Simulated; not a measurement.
# Si2As2Ta2, a composed functional: a self-consistent calculation at fixed positions

Program: an electronic-structure code (development build), plane waves with its own PAW datasets. The cell matches entry 9008349 of the Crystallography Open Database, at 1.012 times its volume per atom.

## Input

Lengths are in Å, energies in eV and positions fractional. Keys for the starting density, mixing and convergence are left out.

```yaml
crystal:
  lattice:
    - [3.51299502, 0.0, 0.0]
    - [0.0, 3.51299502, 0.0]
    - [0.0, 0.0, 7.8884258]
  atoms:
    - { symbol: Si, position: [0.0, 0.0, 0.0] }
    - { symbol: Si, position: [0.5, 0.5, 0.0] }
    - { symbol: As, position: [0.5, 0.0, 0.609] }
    - { symbol: As, position: [0.0, 0.5, 0.391] }
    - { symbol: Ta, position: [0.5, 0.0, 0.256] }
    - { symbol: Ta, position: [0.0, 0.5, 0.744] }
kpoints:
  mp_grid: { grid: [5, 5, 3], shift: [0.5, 0.5, 0.0] }
magnetization:
  spin_polarized: false
scf:
  occupations: { method: fermi_dirac }
  lower_state_search: "off"
hamiltonian:
  pseudopotentials: { kind: paw }
  xc:
    exchange: { pbe: { weight: 1.0, kappa: 1.271, mu: 0.2031 } }
    correlation: pbe
basis:
  ecutwfc: 420
```

## Result

- Free energy: -30810.8438 eV per cell, -5135.1406 eV per atom (its zero depends on the PAW datasets)
- Energy extrapolated to zero smearing: -30810.8253 eV per cell
- Valence electrons: 64
- k-points at the start of the run: 12
- Spin: not polarised

Electrons near each atom are the smooth valence density's integral over a sphere (radii in Å: Si 1.40, As 1.40, Ta 1.40). The spheres may overlap, only waves up to 11 Å⁻¹ are summed, and the values aren't ionic charges.

| Atom | Electrons |
|---|---|
| Si 1 | 3.79 |
| Si 2 | 3.79 |
| As 3 | 14.29 |
| As 4 | 14.29 |
| Ta 5 | 11.31 |
| Ta 6 | 11.31 |

Long-wave Fourier components of the smooth valence density, as its integral over the cell times exp(-iG·r), in electrons:

| h k l | d, Å | Re | Im |
|---|---|---|---|
| 0 0 1 | 7.888 | -15.9 | 0.00 |
| 0 0 2 | 3.944 | -8.54 | 0.00 |
| 0 1 1 | 3.209 | 0.00 | -0.90 |
| 0 1 -1 | 3.209 | 0.00 | 0.90 |
| 1 0 1 | 3.209 | 0.00 | 0.90 |
| 1 0 -1 | 3.209 | 0.00 | -0.90 |
| 0 0 3 | 2.630 | 11.0 | 0.00 |
| 0 1 2 | 2.623 | 0.00 | -17.1 |
| 0 1 -2 | 2.623 | 0.00 | 17.1 |
| 1 0 2 | 2.623 | 0.00 | 17.1 |
| 1 0 -2 | 2.623 | 0.00 | -17.1 |
| 1 1 0 | 2.484 | -26.6 | 0.00 |
| 1 -1 0 | 2.484 | -26.6 | 0.00 |
| 1 1 1 | 2.369 | 14.1 | 0.00 |

This state isn't known to be the ground state.
